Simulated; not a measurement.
# Si16Ba8B, a composed functional: a self-consistent calculation at fixed positions

Program: an electronic-structure code (development build), plane waves with its own PAW datasets. The cell is a crystal's, with a point defect. It was generated, and needn't be a real material.

## Input

Lengths are in Å, energies in eV and positions fractional. Keys for the starting density, mixing and convergence are left out.

```yaml
crystal:
  lattice:
    - [4.48678, 7.69379, 0.020264]
    - [-4.443089, 7.668565, 0.058239]
    - [-0.041781, 0.049867, 9.745645]
  atoms:
    - { symbol: Si, position: [0.148729, 0.185705, 0.256902] }
    - { symbol: Si, position: [0.145567, 0.162533, 0.757172] }
    - { symbol: Si, position: [0.164198, 0.666141, 0.24982] }
    - { symbol: Si, position: [0.159707, 0.685911, 0.7515] }
    - { symbol: Si, position: [0.6601, 0.178587, 0.259857] }
    - { symbol: Si, position: [0.676083, 0.15816, 0.758772] }
    - { symbol: Si, position: [0.668472, 0.681473, 0.251034] }
    - { symbol: Si, position: [0.672922, 0.661596, 0.742487] }
    - { symbol: Si, position: [0.350432, 0.322797, 0.240918] }
    - { symbol: Si, position: [0.341961, 0.327384, 0.749952] }
    - { symbol: Si, position: [0.31589, 0.832555, 0.253329] }
    - { symbol: Si, position: [0.337178, 0.834265, 0.754209] }
    - { symbol: Si, position: [0.839707, 0.33662, 0.248147] }
    - { symbol: Si, position: [0.851654, 0.319932, 0.739892] }
    - { symbol: Si, position: [0.827766, 0.846672, 0.240265] }
    - { symbol: Si, position: [0.81862, 0.843996, 0.746063] }
    - { symbol: Ba, position: [0.017082, 0.013213, 0.999101] }
    - { symbol: Ba, position: [0.99214, 0.002513, 0.499283] }
    - { symbol: Ba, position: [0.98284, 0.492906, 0.015843] }
    - { symbol: Ba, position: [0.998718, 0.511609, 0.484034] }
    - { symbol: Ba, position: [0.48772, 0.016039, 0.005047] }
    - { symbol: Ba, position: [0.509645, 0.990166, 0.500123] }
    - { symbol: Ba, position: [0.488421, 0.5099, 0.002183] }
    - { symbol: Ba, position: [0.499525, 0.497722, 0.489235] }
    - { symbol: B, position: [0.947526, 0.617081, 0.25722] }
kpoints:
  mp_grid: { grid: [3, 3, 2], shift: [0.5, 0.5, 0.0] }
magnetization:
  spin_polarized: false
scf:
  occupations: { method: cold, width: 0.0135 }
  lower_state_search: "off"
hamiltonian:
  pseudopotentials: { kind: paw }
  xc: { exchange: b88, correlation: vwn5 }
basis:
  ecutwfc: 420
```

## Result

- Free energy: -58914.6096 eV per cell, -2356.5844 eV per atom (its zero depends on the PAW datasets)
- Energy extrapolated to zero smearing: -58914.6093 eV per cell
- Valence electrons: 147
- k-points at the start of the run: 10
- Spin: not polarised

Electrons near each atom are the smooth valence density's integral over a sphere (radii in Å: Si 1.40, Ba 1.40, B 1.15). The spheres may overlap, only waves up to 11 Å⁻¹ are summed, and the values aren't ionic charges.

| Atom | Electrons |
|---|---|
| Si 1 | 3.25 |
| Si 2 | 3.31 |
| Si 3 | 3.35 |
| Si 4 | 3.14 |
| Si 5 | 3.27 |
| Si 6 | 3.24 |
| Si 7 | 3.27 |
| Si 8 | 3.17 |
| Si 9 | 3.25 |
| Si 10 | 3.07 |
| Si 11 | 3.18 |
| Si 12 | 3.23 |
| Si 13 | 3.27 |
| Si 14 | 3.31 |
| Si 15 | 3.73 |
| Si 16 | 3.24 |
| Ba 17 | 7.43 |
| Ba 18 | 7.42 |
| Ba 19 | 7.47 |
| Ba 20 | 7.52 |
| Ba 21 | 7.41 |
| Ba 22 | 7.41 |
| Ba 23 | 7.40 |
| Ba 24 | 7.40 |
| B 25 | 3.16 |

Long-wave Fourier components of the smooth valence density, as its integral over the cell times exp(-iG·r), in electrons:

| h k l | d, Å | Re | Im |
|---|---|---|---|
| 0 0 1 | 9.745 | -0.12 | -5.56 |
| 1 0 0 | 7.739 | 3.50 | 1.28 |
| 0 1 0 | 7.701 | -0.98 | 0.84 |
| 1 1 0 | 7.681 | -1.95 | -0.59 |
| 0 1 1 | 6.079 | 1.61 | 2.67 |
| 1 0 -1 | 6.067 | -0.77 | 0.39 |
| 1 1 1 | 6.063 | 1.70 | 1.14 |
| 1 0 1 | 6.054 | 0.35 | -5.13 |
| 0 1 -1 | 6.005 | -1.19 | -6.74 |
| 1 1 -1 | 6.002 | -1.75 | -6.38 |
| 0 0 2 | 4.872 | 7.87 | 0.62 |
| 1 -1 0 | 4.465 | -1.16 | -1.33 |
| 2 1 0 | 4.453 | -2.11 | -5.90 |
| 1 2 0 | 4.431 | 0.90 | -2.15 |

This state isn't known to be the ground state.
